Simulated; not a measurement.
# Np4, r2SCAN: a self-consistent calculation at fixed positions

Program: an electronic-structure code (development build), plane waves with its own PAW datasets. The cell is a known structure type with other elements put in, at an estimated volume. It was generated, and needn't be a real material.

## Input

Lengths are in Å, energies in eV and positions fractional. Keys for the starting density, mixing and convergence are left out.

```yaml
crystal:
  lattice:
    - [1.716709, 2.973425, 5.399109]
    - [-1.716709, 2.973425, 0.0]
    - [1.716709, 2.973425, -5.399109]
  atoms:
    - { symbol: Np, position: [0.29165, 0.3334, 0.04165], spin: 3.0 }
    - { symbol: Np, position: [0.79165, 0.3334, 0.54165], spin: -3.0 }
    - { symbol: Np, position: [0.2083, 0.6667, 0.4583], spin: 3.0 }
    - { symbol: Np, position: [0.7083, 0.6667, 0.9583], spin: -3.0 }
kpoints:
  mp_grid: { grid: [4, 6, 4], shift: [0.0, 0.0, 0.0] }
magnetization:
  spin_polarized: true
scf:
  occupations: { method: fermi_dirac }
hamiltonian:
  pseudopotentials: { kind: paw }
  xc: r2scan
basis:
  ecutwfc: 500
```

## Result

- Free energy: -58287.4479 eV per cell, -14571.8620 eV per atom (its zero depends on the PAW datasets)
- Energy extrapolated to zero smearing: -58287.3389 eV per cell
- Valence electrons: 60
- k-points at the start of the run: 52 (the crystal's symmetry wasn't imposed)
- Spin: collinear
- Total spin moment of the cell: about 0.0 μB

Electrons near each atom are the smooth valence density's integral over a sphere (radii in Å: Np 1.40). The spheres may overlap, only waves up to 11 Å⁻¹ are summed, and the values aren't ionic charges. The spin moments are the program's own, from other spheres that don't overlap.

| Atom | Electrons | Spin moment, μB |
|---|---|---|
| Np 1 | 12.23 | 3.80 |
| Np 2 | 12.23 | -3.80 |
| Np 3 | 12.23 | 3.80 |
| Np 4 | 12.23 | -3.80 |

Long-wave Fourier components of the smooth valence density, as the integral over the cell of the density times exp(-iG·r), in electrons:

| h k l | d, Å | Re | Im |
|---|---|---|---|
| 0 1 1 | 3.272 | -0.02 | 0.00 |
| 2 0 -1 | 3.079 | -0.02 | 0.00 |
| 0 1 0 | 2.973 | -12.8 | 0.00 |
| 1 0 1 | 2.973 | -12.8 | 0.00 |
| 1 1 1 | 2.973 | -12.9 | 0.00 |
| 2 0 -2 | 2.700 | -22.0 | 0.00 |
| 1 1 -1 | 2.605 | -17.9 | 0.01 |
| 1 -1 -1 | 2.605 | 17.9 | 0.01 |
| 0 0 2 | 2.605 | 17.9 | 0.01 |
| 2 0 0 | 2.605 | -17.9 | -0.01 |
| 0 1 2 | 2.605 | -17.9 | 0.00 |
| 2 1 0 | 2.605 | 17.8 | 0.00 |
| 1 -1 -2 | 2.484 | 0.02 | 0.00 |
| 2 1 -1 | 2.484 | 0.04 | 0.00 |

A later search on this cell and these settings reached a state 16 meV per atom lower, so the state above isn't the ground state. An open f shell has many self-consistent states, and a run often ends in a higher one.
